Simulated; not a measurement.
# Tl3U, ωPBEh: a self-consistent calculation at fixed positions

Program: an electronic-structure code (development build), plane waves with its own PAW datasets. The cell matches entry 1527859 of the Crystallography Open Database, at 1.040 times its volume per atom.

## Input

Lengths are in Å, energies in eV and positions fractional. Keys for the starting density, mixing and convergence are left out.

```yaml
crystal:
  lattice:
    - [4.749961, 0.0, 0.0]
    - [0.0, 4.749961, 0.0]
    - [0.0, 0.0, 4.749961]
  atoms:
    - { symbol: Tl, position: [0.0, 0.5, 0.5] }
    - { symbol: Tl, position: [0.5, 0.0, 0.5] }
    - { symbol: Tl, position: [0.5, 0.5, 0.0] }
    - { symbol: U, position: [0.0, 0.0, 0.0], spin: 2.0 }
kpoints:
  mp_grid: { grid: [2, 2, 2], shift: [0, 0, 0] }
magnetization:
  spin_polarized: true
scf:
  occupations: { method: fermi_dirac }
hamiltonian:
  pseudopotentials: { kind: paw }
  xc: wpbeh
basis:
  ecutwfc: 420
```

## Result

The hybrid ran on the mesh above. Its free energy and density were then corrected to a 4×4×4 mesh, by adding the change that a PBE run showed between the two meshes.

- Free energy: -48382.6963 eV per cell, -12095.6741 eV per atom (its zero depends on the PAW datasets)
- Valence electrons: 53
- Spin: collinear
- Total spin moment of the cell: about 2.9 μB

Electrons near each atom are the smooth valence density's integral over a sphere (radii in Å: Tl 1.40, U 1.40). The spheres may overlap, only waves up to 11 Å⁻¹ are summed, and the values aren't ionic charges. The spin moments are the program's own, from other spheres that don't overlap.

| Atom | Electrons | Spin moment, μB |
|---|---|---|
| Tl 1 | 11.36 | 0.04 |
| Tl 2 | 11.36 | 0.04 |
| Tl 3 | 11.36 | 0.04 |
| U 4 | 10.87 | 2.84 |

Long-wave Fourier components of the smooth valence density, as the integral over the cell of the density times exp(-iG·r), in electrons:

| h k l | d, Å | Re | Im |
|---|---|---|---|
| 0 0 1 | 4.750 | -0.53 | 0.00 |
| 0 1 0 | 4.750 | -0.53 | 0.00 |
| 1 0 0 | 4.750 | -0.53 | 0.00 |
| 0 1 1 | 3.359 | -1.32 | 0.00 |
| 0 1 -1 | 3.359 | -1.32 | 0.00 |
| 1 0 1 | 3.359 | -1.32 | 0.00 |
| 1 0 -1 | 3.359 | -1.32 | 0.00 |
| 1 1 0 | 3.359 | -1.32 | 0.00 |
| 1 -1 0 | 3.359 | -1.32 | 0.00 |
| 1 1 1 | 2.742 | 23.3 | 0.00 |
| 1 1 -1 | 2.742 | 23.3 | 0.00 |
| 1 -1 1 | 2.742 | 23.3 | 0.00 |
| 1 -1 -1 | 2.742 | 23.3 | 0.00 |
| 0 0 2 | 2.375 | 18.8 | 0.00 |

This state isn't known to be the ground state. The atoms' spin moments are those before the correction to the finer mesh. An open f shell has many self-consistent states, and a run often ends in a higher one.
